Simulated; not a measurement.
# Se4Mo2, PBE: a self-consistent calculation at fixed positions

Program: an electronic-structure code (development build), plane waves with its own PAW datasets. The cell matches entry 2310945 of the Crystallography Open Database, at 1.007 times its volume per atom.

## Input

Lengths are in Å, energies in eV and positions fractional. Keys for the starting density, mixing and convergence are left out.

```yaml
crystal:
  lattice:
    - [1.647585, 2.8537, 0.0]
    - [-1.647585, 2.8537, 0.0]
    - [0.0, 0.0, 12.928132]
  atoms:
    - { symbol: Se, position: [0.3333, 0.3334, 0.625] }
    - { symbol: Se, position: [0.6666, 0.6667, 0.125] }
    - { symbol: Se, position: [0.3333, 0.3334, 0.875] }
    - { symbol: Se, position: [0.6667, 0.6667, 0.375] }
    - { symbol: Mo, position: [0.3333, 0.3334, 0.25] }
    - { symbol: Mo, position: [0.6666, 0.6667, 0.75] }
kpoints:
  mp_grid: { grid: [6, 6, 2], shift: [0.0, 0.0, 0.5] }
magnetization:
  spin_polarized: false
scf:
  occupations: { method: gaussian, width: 0.0338 }
  lower_state_search: "off"
hamiltonian:
  pseudopotentials: { kind: paw }
  xc: pbe
basis:
  ecutwfc: 420
```

## Result

- Free energy: -31792.2565 eV per cell, -5298.7094 eV per atom (its zero depends on the PAW datasets)
- Energy extrapolated to zero smearing: -31792.2565 eV per cell
- Valence electrons: 92
- k-points at the start of the run: 36
- Spin: not polarised

Electrons near each atom are the smooth valence density's integral over a sphere (radii in Å: Se 1.40, Mo 1.40). The spheres may overlap, only waves up to 11 Å⁻¹ are summed, and the values aren't ionic charges.

| Atom | Electrons |
|---|---|
| Se 1 | 15.25 |
| Se 2 | 15.25 |
| Se 3 | 15.25 |
| Se 4 | 15.25 |
| Mo 5 | 12.94 |
| Mo 6 | 12.94 |

Long-wave Fourier components of the smooth valence density, as its integral over the cell times exp(-iG·r), in electrons:

| h k l | d, Å | Re | Im |
|---|---|---|---|
| 0 0 2 | 6.464 | -24.2 | 0.00 |
| 0 0 4 | 3.232 | -28.9 | 0.00 |
| 0 1 0 | 2.854 | -28.4 | 0.01 |
| 1 0 0 | 2.854 | -28.4 | -0.01 |
| 1 1 0 | 2.854 | -28.4 | 0.00 |
| 0 1 1 | 2.787 | 13.0 | 0.00 |
| 0 1 -1 | 2.787 | -13.0 | 0.00 |
| 1 0 1 | 2.787 | 13.0 | 0.00 |
| 1 0 -1 | 2.787 | -13.0 | 0.00 |
| 1 1 1 | 2.787 | -13.0 | 0.00 |
| 1 1 -1 | 2.787 | 13.0 | -0.01 |
| 0 1 2 | 2.611 | 6.51 | 0.00 |
| 0 1 -2 | 2.611 | 6.51 | 0.00 |
| 1 0 2 | 2.611 | 6.51 | 0.01 |

This state isn't known to be the ground state.
